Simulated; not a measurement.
# P3Ag3Ca3, a composed functional: a self-consistent calculation at fixed positions

Program: an electronic-structure code (development build), plane waves with its own PAW datasets. The cell matches entry 7209300 of the Crystallography Open Database, at 0.995 times its volume per atom.

## Input

Lengths are in Å, energies in eV and positions fractional. Keys for the starting density, mixing and convergence are left out.

```yaml
crystal:
  lattice:
    - [7.03408344, 0.0, 0.0]
    - [-3.51704172, 6.09169598, 0.0]
    - [0.0, 0.0, 4.16753219]
  atoms:
    - { symbol: P, position: [0.3333, 0.6667, 0.0] }
    - { symbol: P, position: [0.6667, 0.3333, 0.0] }
    - { symbol: Ag, position: [0.2505, 0.0, 0.0] }
    - { symbol: Ag, position: [0.7495, 0.7495, 0.0] }
    - { symbol: Ag, position: [0.0, 0.2505, 0.0] }
    - { symbol: Ca, position: [0.5871, 0.0, 0.5] }
    - { symbol: Ca, position: [0.4129, 0.4129, 0.5] }
    - { symbol: Ca, position: [0.0, 0.5871, 0.5] }
    - { symbol: P, position: [0.0, 0.0, 0.5] }
kpoints:
  mp_grid: { grid: [3, 3, 4], shift: [0.0, 0.0, 0.5] }
magnetization:
  spin_polarized: true
scf:
  occupations: { method: methfessel_paxton, width: 0.0153 }
hamiltonian:
  pseudopotentials: { kind: paw }
  xc:
    exchange: { pbe: { weight: 1.0, kappa: 1.202, mu: 0.2427 } }
    correlation: { pbe: 1.0 }
basis:
  ecutwfc: 420
```

## Result

- Free energy: -30616.7138 eV per cell, -3401.8571 eV per atom (its zero depends on the PAW datasets)
- Energy extrapolated to zero smearing: -30616.7138 eV per cell
- Valence electrons: 102
- k-points at the start of the run: 8
- Spin: collinear, with every site's spin moment under 0.01 μB

Electrons near each atom are the smooth valence density's integral over a sphere (radii in Å: P 1.39, Ag 1.40, Ca 1.40). The spheres may overlap, only waves up to 11 Å⁻¹ are summed, and the values aren't ionic charges.

| Atom | Electrons |
|---|---|
| P 1 | 4.54 |
| P 2 | 4.54 |
| Ag 3 | 18.11 |
| Ag 4 | 18.11 |
| Ag 5 | 18.11 |
| Ca 6 | 8.51 |
| Ca 7 | 8.51 |
| Ca 8 | 8.51 |
| P 9 | 4.51 |

Long-wave Fourier components of the smooth valence density, as its integral over the cell times exp(-iG·r), in electrons:

| h k l | d, Å | Re | Im |
|---|---|---|---|
| 0 1 0 | 6.092 | 11.0 | 0.00 |
| 1 0 0 | 6.092 | 11.0 | 0.00 |
| 1 -1 0 | 6.092 | 11.0 | 0.00 |
| 0 0 1 | 4.168 | 27.5 | 0.00 |
| 1 1 0 | 3.517 | -14.6 | -15.8 |
| 1 -2 0 | 3.517 | -14.6 | -15.8 |
| 2 -1 0 | 3.517 | -14.6 | 15.8 |
| 0 1 1 | 3.440 | 13.4 | 0.00 |
| 0 1 -1 | 3.440 | 13.4 | 0.00 |
| 1 0 1 | 3.440 | 13.4 | 0.00 |
| 1 0 -1 | 3.440 | 13.4 | 0.00 |
| 1 -1 1 | 3.440 | 13.4 | 0.00 |
| 1 -1 -1 | 3.440 | 13.4 | 0.00 |
| 0 2 0 | 3.046 | -1.98 | 0.00 |

This state isn't known to be the ground state.
